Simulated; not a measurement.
# RbF3Nb, r2SCAN +U with spin-orbit coupling: a self-consistent calculation at fixed positions

Program: an electronic-structure code (development build), plane waves with its own PAW datasets. The cell is a known structure type with other elements put in, at an estimated volume. It was generated, and needn't be a real material.

## Input

Lengths are in Å, energies in eV and positions fractional. Keys for the starting density, mixing and convergence are left out.

```yaml
crystal:
  lattice:
    - [4.269476, 0.0, 0.0]
    - [0.0, 4.269476, 0.0]
    - [0.0, 0.0, 4.269476]
  atoms:
    - { symbol: Rb, position: [0.0, 0.0, 0.0] }
    - { symbol: F, position: [0.5, 0.5, 0.0] }
    - { symbol: F, position: [0.0, 0.5, 0.5] }
    - { symbol: F, position: [0.5, 0.0, 0.5] }
    - { symbol: Nb, position: [0.5, 0.5, 0.5], spin: 1, spin_axis: [0.0, 0.0, 1.0] }
kpoints:
  mp_grid: { grid: [4, 4, 4], shift: [0.0, 0.0, 0.0] }
magnetization:
  noncollinear: true
  spin_orbit: true
scf:
  occupations: { method: methfessel_paxton, width: 0.1577 }
hamiltonian:
  pseudopotentials: { kind: paw_fr }
  xc: r2scan
  hubbard:
    projectors: all-electron-ortho-atomic
    sites: [{ species: Nb, l: d, u_eff: 3.99 }]
basis:
  ecutwfc: 500
```

## Result

- Free energy: -10263.8991 eV per cell, -2052.7798 eV per atom (its zero depends on the PAW datasets)
- Energy extrapolated to zero smearing: -10263.8991 eV per cell
- Valence electrons: 43
- k-points at the start of the run: 18
- Spin: spinor wavefunctions
- Total spin moment of the cell: about (0.0, 0.0, 3.0) μB

Electrons near each atom are the smooth valence density's integral over a sphere (radii in Å: Rb 1.40, F 0.96, Nb 1.40). The spheres may overlap, only waves up to 11 Å⁻¹ are summed, and the values aren't ionic charges. The spin moments are the program's own, under a smooth weight round each atom that overlaps its neighbours', so an atom can show some of a neighbour's spin and they needn't add up to the total.

| Atom | Electrons | Spin moment (x, y, z), μB |
|---|---|---|
| Rb 1 | 7.47 | 0.00, 0.00, 0.01 |
| F 2 | 6.81 | 0.00, 0.00, 0.27 |
| F 3 | 6.81 | 0.00, 0.00, 0.27 |
| F 4 | 6.81 | 0.00, 0.00, 0.27 |
| Nb 5 | 11.54 | 0.00, 0.00, 1.84 |

Eigenvalues of the Hubbard occupation matrices (spin and orbital together):

- Nb 5 4d: 0.06 0.06 0.06 0.14 0.14 0.15 0.15 0.99 0.99 0.99

Long-wave Fourier components of the smooth valence density, as its integral over the cell times exp(-iG·r), in electrons:

| h k l | d, Å | Re | Im |
|---|---|---|---|
| 0 0 1 | 4.269 | -9.56 | 0.00 |
| 0 1 0 | 4.269 | -9.56 | 0.00 |
| 1 0 0 | 4.269 | -9.56 | 0.00 |
| 0 1 1 | 3.019 | 5.58 | 0.00 |
| 0 1 -1 | 3.019 | 5.58 | 0.00 |
| 1 0 1 | 3.019 | 5.58 | 0.00 |
| 1 0 -1 | 3.019 | 5.58 | 0.00 |
| 1 1 0 | 3.019 | 5.58 | 0.00 |
| 1 -1 0 | 3.019 | 5.58 | 0.00 |
| 1 1 1 | 2.465 | 12.3 | 0.00 |
| 1 1 -1 | 2.465 | 12.3 | 0.00 |
| 1 -1 1 | 2.465 | 12.3 | 0.00 |
| 1 -1 -1 | 2.465 | 12.3 | 0.00 |
| 0 0 2 | 2.135 | 19.4 | 0.00 |

This state isn't known to be the ground state.
